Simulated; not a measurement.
# H8Ba4, PBE: a self-consistent calculation at fixed positions

Program: an electronic-structure code (development build), plane waves with its own PAW datasets. The cell is strained, with displaced atoms. It was generated, and needn't be a real material.

## Input

Lengths are in Å, energies in eV and positions fractional. Keys for the starting density, mixing and convergence are left out.

```yaml
crystal:
  lattice:
    - [6.515219, -0.058391, -0.1972]
    - [-0.035833, 4.098422, -0.02751]
    - [-0.228151, -0.051865, 7.478129]
  atoms:
    - { symbol: H, position: [0.032138, 0.253742, 0.169657] }
    - { symbol: H, position: [0.456732, 0.741992, 0.649589] }
    - { symbol: H, position: [0.541462, 0.267608, 0.327159] }
    - { symbol: H, position: [0.966211, 0.747147, 0.818461] }
    - { symbol: Ba, position: [0.26729, 0.253807, 0.873536] }
    - { symbol: Ba, position: [0.221283, 0.732775, 0.38933] }
    - { symbol: Ba, position: [0.781092, 0.254129, 0.60605] }
    - { symbol: Ba, position: [0.737735, 0.780901, 0.10154] }
    - { symbol: H, position: [0.638179, 0.281658, 0.923881] }
    - { symbol: H, position: [0.876077, 0.749631, 0.401974] }
    - { symbol: H, position: [0.150132, 0.254261, 0.590836] }
    - { symbol: H, position: [0.365631, 0.732965, 0.099142] }
kpoints:
  mp_grid: { grid: [3, 5, 3], shift: [0.0, 0.0, 0.0] }
magnetization:
  spin_polarized: false
scf:
  occupations: { method: fermi_dirac }
  lower_state_search: "off"
hamiltonian:
  pseudopotentials: { kind: paw }
  xc: pbe
basis:
  ecutwfc: 420
```

## Result

- Free energy: -23930.1988 eV per cell, -1994.1832 eV per atom (its zero depends on the PAW datasets)
- Energy extrapolated to zero smearing: -23930.1988 eV per cell
- Valence electrons: 48
- k-points at the start of the run: 23
- Spin: not polarised

Electrons near each atom are the smooth valence density's integral over a sphere (radii in Å: H 0.66, Ba 1.40). The spheres may overlap, only waves up to 11 Å⁻¹ are summed, and the values aren't ionic charges.

| Atom | Electrons |
|---|---|
| H 1 | 0.62 |
| H 2 | 0.63 |
| H 3 | 0.62 |
| H 4 | 0.63 |
| Ba 5 | 7.42 |
| Ba 6 | 7.43 |
| Ba 7 | 7.40 |
| Ba 8 | 7.41 |
| H 9 | 0.68 |
| H 10 | 0.69 |
| H 11 | 0.71 |
| H 12 | 0.67 |

Long-wave Fourier components of the smooth valence density, as its integral over the cell times exp(-iG·r), in electrons:

| h k l | d, Å | Re | Im |
|---|---|---|---|
| 0 0 1 | 7.467 | -0.51 | 0.51 |
| 1 0 0 | 6.505 | 1.43 | -0.11 |
| 1 0 -1 | 5.060 | -3.68 | 0.86 |
| 1 0 1 | 4.763 | -2.46 | 0.72 |
| 0 1 0 | 4.098 | -0.34 | -0.10 |
| 0 0 2 | 3.734 | 2.98 | -0.03 |
| 0 1 -1 | 3.614 | -9.66 | 0.63 |
| 0 1 1 | 3.571 | 11.4 | -0.07 |
| 1 -1 0 | 3.496 | 0.09 | 1.08 |
| 1 1 0 | 3.439 | 0.15 | 1.38 |
| 1 0 -2 | 3.327 | -12.9 | 1.44 |
| 2 0 0 | 3.253 | -12.7 | 0.43 |
| 1 -1 -1 | 3.191 | 9.48 | -0.50 |
| 1 1 -1 | 3.178 | -10.7 | 1.10 |

This state isn't known to be the ground state.
